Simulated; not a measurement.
# K2OsBr6, r2SCAN: a self-consistent calculation at fixed positions

Program: an electronic-structure code (development build), plane waves with its own PAW datasets. The cell is disordered. It was generated, and needn't be a real material.

## Input

Lengths are in Å, energies in eV and positions fractional. Keys for the starting density, mixing and convergence are left out.

```yaml
crystal:
  lattice:
    - [5.759961, -0.334952, -0.12043]
    - [-0.532358, 7.237395, 0.845648]
    - [2.075811, 1.143825, 7.095772]
  atoms:
    - { symbol: K, position: [0.722858, 0.797482, 0.128658] }
    - { symbol: K, position: [0.546064, 0.636685, 0.699468] }
    - { symbol: Os, position: [0.624645, 0.272453, 0.327241] }
    - { symbol: Br, position: [0.79786, 0.158816, 0.681201] }
    - { symbol: Br, position: [0.926847, 0.404954, 0.900387] }
    - { symbol: Br, position: [0.104921, 0.53615, 0.490562] }
    - { symbol: Br, position: [0.110694, 0.892463, 0.64048] }
    - { symbol: Br, position: [0.201538, 0.407575, 0.161053] }
    - { symbol: Br, position: [0.2308, 0.01201, 0.228518] }
kpoints:
  mp_grid: { grid: [4, 3, 3], shift: [0.0, 0.0, 0.0] }
magnetization:
  spin_polarized: false
scf:
  occupations: { method: fermi_dirac }
  lower_state_search: "off"
hamiltonian:
  pseudopotentials: { kind: paw }
  xc: r2scan
basis:
  ecutwfc: 500
```

## Result

- Free energy: -31236.8146 eV per cell, -3470.7572 eV per atom (its zero depends on the PAW datasets)
- Energy extrapolated to zero smearing: -31236.6392 eV per cell
- Valence electrons: 76
- k-points at the start of the run: 19
- Spin: not polarised

Electrons near each atom are the smooth valence density's integral over a sphere (radii in Å: K 1.40, Os 1.40, Br 1.40). The spheres may overlap, only waves up to 11 Å⁻¹ are summed, and the values aren't ionic charges.

| Atom | Electrons |
|---|---|
| K 1 | 7.79 |
| K 2 | 7.80 |
| Os 3 | 14.11 |
| Br 4 | 5.98 |
| Br 5 | 6.00 |
| Br 6 | 6.01 |
| Br 7 | 6.02 |
| Br 8 | 5.98 |
| Br 9 | 6.01 |

Long-wave Fourier components of the smooth valence density, as the integral over the cell of the density times exp(-iG·r), in electrons:

| h k l | d, Å | Re | Im |
|---|---|---|---|
| 0 0 1 | 6.946 | -7.11 | -8.53 |
| 0 1 0 | 6.941 | -6.50 | -7.77 |
| 0 1 1 | 5.807 | -11.7 | 1.35 |
| 1 0 0 | 5.472 | -0.40 | 8.55 |
| 1 0 1 | 5.077 | 1.30 | 9.26 |
| 1 -1 0 | 4.801 | -5.13 | -1.94 |
| 0 1 -1 | 4.330 | 10.4 | 5.57 |
| 1 1 1 | 4.135 | -3.23 | 0.44 |
| 1 -1 1 | 4.062 | -2.70 | 7.80 |
| 1 1 0 | 3.924 | 6.04 | 1.11 |
| 1 -1 -1 | 3.846 | 16.3 | 5.22 |
| 1 0 -1 | 3.794 | 3.03 | -4.78 |
| 0 1 2 | 3.535 | 11.6 | -1.71 |
| 0 2 1 | 3.534 | 11.5 | 14.1 |

This state isn't known to be the ground state.
